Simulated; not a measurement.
# O, PBE: a self-consistent calculation at fixed positions

Program: an electronic-structure code (development build), plane waves with its own PAW datasets. The system is an isolated atom, molecule or cluster in a periodic box.

## Input

Lengths are in Å, energies in eV and positions fractional. Keys for the starting density, mixing and convergence are left out.

```yaml
crystal:
  lattice:
    - [10.343753, 0.0, 0.0]
    - [0.0, 10.343753, 0.0]
    - [0.0, 0.0, 10.343753]
  atoms:
    - { symbol: O, position: [0.5, 0.5, 0.5], spin: 2.0 }
kpoints:
  mp_grid: { grid: [1, 1, 1], shift: [0.0, 0.0, 0.0] }
magnetization:
  spin_polarized: true
scf:
  occupations: { method: fermi_dirac }
hamiltonian:
  pseudopotentials: { kind: paw }
  xc: pbe
basis:
  ecutwfc: 420
```

## Result

- Free energy: -561.8444 eV per cell, -561.8444 eV per atom (its zero depends on the PAW datasets)
- Energy extrapolated to zero smearing: -561.8402 eV per cell
- Valence electrons: 6
- k-points at the start of the run: 1 (the crystal's symmetry wasn't imposed)
- Spin: collinear
- Total spin moment of the cell: about 2.0 μB

Electrons near each atom are the smooth valence density's integral over a sphere (radii in Å: O 0.95). The spheres may overlap, only waves up to 11 Å⁻¹ are summed, and the values aren't ionic charges. The spin moments are the program's own, from other spheres that don't overlap.

| Atom | Electrons | Spin moment, μB |
|---|---|---|
| O 1 | 5.02 | 2.00 |

Long-wave Fourier components of the smooth valence density, as its integral over the cell times exp(-iG·r), in electrons:

| h k l | d, Å | Re | Im |
|---|---|---|---|
| 0 0 1 | 10.344 | -5.82 | 0.00 |
| 0 1 0 | 10.344 | -5.82 | 0.00 |
| 1 0 0 | 10.344 | -5.77 | 0.00 |
| 0 1 1 | 7.314 | 5.65 | 0.00 |
| 0 1 -1 | 7.314 | 5.65 | 0.00 |
| 1 0 1 | 7.314 | 5.61 | 0.00 |
| 1 0 -1 | 7.314 | 5.61 | 0.00 |
| 1 1 0 | 7.314 | 5.61 | 0.00 |
| 1 -1 0 | 7.314 | 5.61 | 0.00 |
| 1 1 1 | 5.972 | -5.44 | 0.00 |
| 1 1 -1 | 5.972 | -5.44 | 0.00 |
| 1 -1 1 | 5.972 | -5.44 | 0.00 |
| 1 -1 -1 | 5.972 | -5.44 | 0.00 |
| 0 0 2 | 5.172 | 5.33 | 0.00 |

This state isn't known to be the ground state.
